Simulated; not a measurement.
# Hg4Ce2, HSE06: a self-consistent calculation at fixed positions

Program: an electronic-structure code (development build), plane waves with its own PAW datasets. The cell is a known structure type with other elements put in, at an estimated volume. It was generated, and needn't be a real material.

## Input

Lengths are in Å, energies in eV and positions fractional. Keys for the starting density, mixing and convergence are left out.

```yaml
crystal:
  lattice:
    - [-2.481595, 3.949265, 4.223753]
    - [4.96319, 0.0, 0.0]
    - [2.481595, 3.949265, -4.223753]
  atoms:
    - { symbol: Hg, position: [0.2158, 0.1648, 0.8862] }
    - { symbol: Hg, position: [0.6138, 0.1648, 0.2842] }
    - { symbol: Hg, position: [0.7842, 0.8352, 0.1138] }
    - { symbol: Hg, position: [0.3862, 0.8352, 0.7158] }
    - { symbol: Ce, position: [0.7877, 0.5377, 0.7123] }
    - { symbol: Ce, position: [0.2123, 0.4623, 0.2877] }
kpoints:
  mp_grid: { grid: [2, 3, 2], shift: [0, 0, 0] }
magnetization:
  spin_polarized: false
scf:
  occupations: { method: fermi_dirac }
hamiltonian:
  pseudopotentials: { kind: paw }
  xc: hse06
basis:
  ecutwfc: 420
```

## Result

The hybrid ran on the mesh above. Its free energy and density were then corrected to a 3×4×3 mesh, by adding the change that a PBE run showed between the two meshes.

- Free energy: -68425.4196 eV per cell, -11404.2366 eV per atom (its zero depends on the PAW datasets)
- Valence electrons: 104
- k-points at the start of the run: 6
- Spin: not polarised

Electrons near each atom are the smooth valence density's integral over a sphere (radii in Å: Hg 1.40, Ce 1.40). The spheres may overlap, only waves up to 11 Å⁻¹ are summed, and the values aren't ionic charges.

| Atom | Electrons |
|---|---|
| Hg 1 | 18.65 |
| Hg 2 | 18.65 |
| Hg 3 | 18.65 |
| Hg 4 | 18.65 |
| Ce 5 | 9.14 |
| Ce 6 | 9.14 |

Long-wave Fourier components of the smooth valence density, as its integral over the cell times exp(-iG·r), in electrons:

| h k l | d, Å | Re | Im |
|---|---|---|---|
| 0 0 1 | 5.769 | 14.8 | 0.00 |
| 1 0 0 | 5.769 | -14.8 | 0.00 |
| 0 1 0 | 4.279 | 18.3 | 0.00 |
| 1 -1 -1 | 4.279 | 18.3 | 0.00 |
| 1 0 -1 | 4.224 | -17.4 | 0.00 |
| 1 0 1 | 3.949 | 35.4 | 0.00 |
| 0 1 -1 | 2.979 | 17.8 | 0.00 |
| 1 1 0 | 2.979 | -17.8 | 0.00 |
| 1 -1 -2 | 2.979 | 17.7 | 0.00 |
| 2 -1 -1 | 2.979 | -17.7 | 0.00 |
| 0 1 2 | 2.902 | 28.0 | 0.00 |
| 1 1 1 | 2.902 | 28.1 | 0.00 |
| 1 -1 1 | 2.902 | 28.1 | 0.00 |
| 2 -1 0 | 2.902 | 28.0 | 0.00 |

This state isn't known to be the ground state.
